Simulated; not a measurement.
# Sb2W6, r2SCAN: a self-consistent calculation at fixed positions

Program: an electronic-structure code (development build), plane waves with its own PAW datasets. The cell is a known structure type with other elements put in, at an estimated volume. It was generated, and needn't be a real material.

## Input

Lengths are in Å, energies in eV and positions fractional. Keys for the starting density, mixing and convergence are left out.

```yaml
crystal:
  lattice:
    - [5.13944485, 0.0, 0.0]
    - [0.0, 5.13944485, 0.0]
    - [0.0, 0.0, 5.13944485]
  atoms:
    - { symbol: Sb, position: [0.0, 0.0, 0.0] }
    - { symbol: Sb, position: [0.5, 0.5, 0.5] }
    - { symbol: W, position: [0.25, 0.0, 0.5] }
    - { symbol: W, position: [0.5, 0.75, 0.0] }
    - { symbol: W, position: [0.75, 0.0, 0.5] }
    - { symbol: W, position: [0.5, 0.25, 0.0] }
    - { symbol: W, position: [0.0, 0.5, 0.75] }
    - { symbol: W, position: [0.0, 0.5, 0.25] }
kpoints:
  mp_grid: { grid: [4, 4, 4], shift: [0.0, 0.0, 0.0] }
magnetization:
  spin_polarized: false
scf:
  occupations: { method: gaussian, width: 0.0221 }
  lower_state_search: "off"
hamiltonian:
  pseudopotentials: { kind: paw }
  xc: r2scan
basis:
  ecutwfc: 500
```

## Result

- Free energy: -75377.7165 eV per cell, -9422.2146 eV per atom (its zero depends on the PAW datasets)
- Energy extrapolated to zero smearing: -75377.7153 eV per cell
- Valence electrons: 114
- k-points at the start of the run: 10
- Spin: not polarised

Electrons near each atom are the smooth valence density's integral over a sphere (radii in Å: Sb 1.40, W 1.40). The spheres may overlap, only waves up to 11 Å⁻¹ are summed, and the values aren't ionic charges.

| Atom | Electrons |
|---|---|
| Sb 1 | 13.48 |
| Sb 2 | 13.48 |
| W 3 | 12.59 |
| W 4 | 12.59 |
| W 5 | 12.59 |
| W 6 | 12.59 |
| W 7 | 12.59 |
| W 8 | 12.59 |

Long-wave Fourier components of the smooth valence density, as its integral over the cell times exp(-iG·r), in electrons:

| h k l | d, Å | Re | Im |
|---|---|---|---|
| 0 1 1 | 3.634 | 2.52 | 0.00 |
| 0 1 -1 | 3.634 | 2.52 | 0.00 |
| 1 0 1 | 3.634 | 2.52 | 0.00 |
| 1 0 -1 | 3.634 | 2.52 | 0.00 |
| 1 1 0 | 3.634 | 2.52 | 0.00 |
| 1 -1 0 | 3.634 | 2.52 | 0.00 |
| 0 0 2 | 2.570 | 27.7 | 0.00 |
| 0 2 0 | 2.570 | 27.7 | 0.00 |
| 2 0 0 | 2.570 | 27.7 | 0.00 |
| 0 1 2 | 2.298 | 20.0 | 0.00 |
| 0 1 -2 | 2.298 | 20.0 | 0.00 |
| 0 2 1 | 2.298 | -20.0 | 0.00 |
| 0 2 -1 | 2.298 | -20.0 | 0.00 |
| 1 0 2 | 2.298 | -20.0 | 0.00 |

This state isn't known to be the ground state.
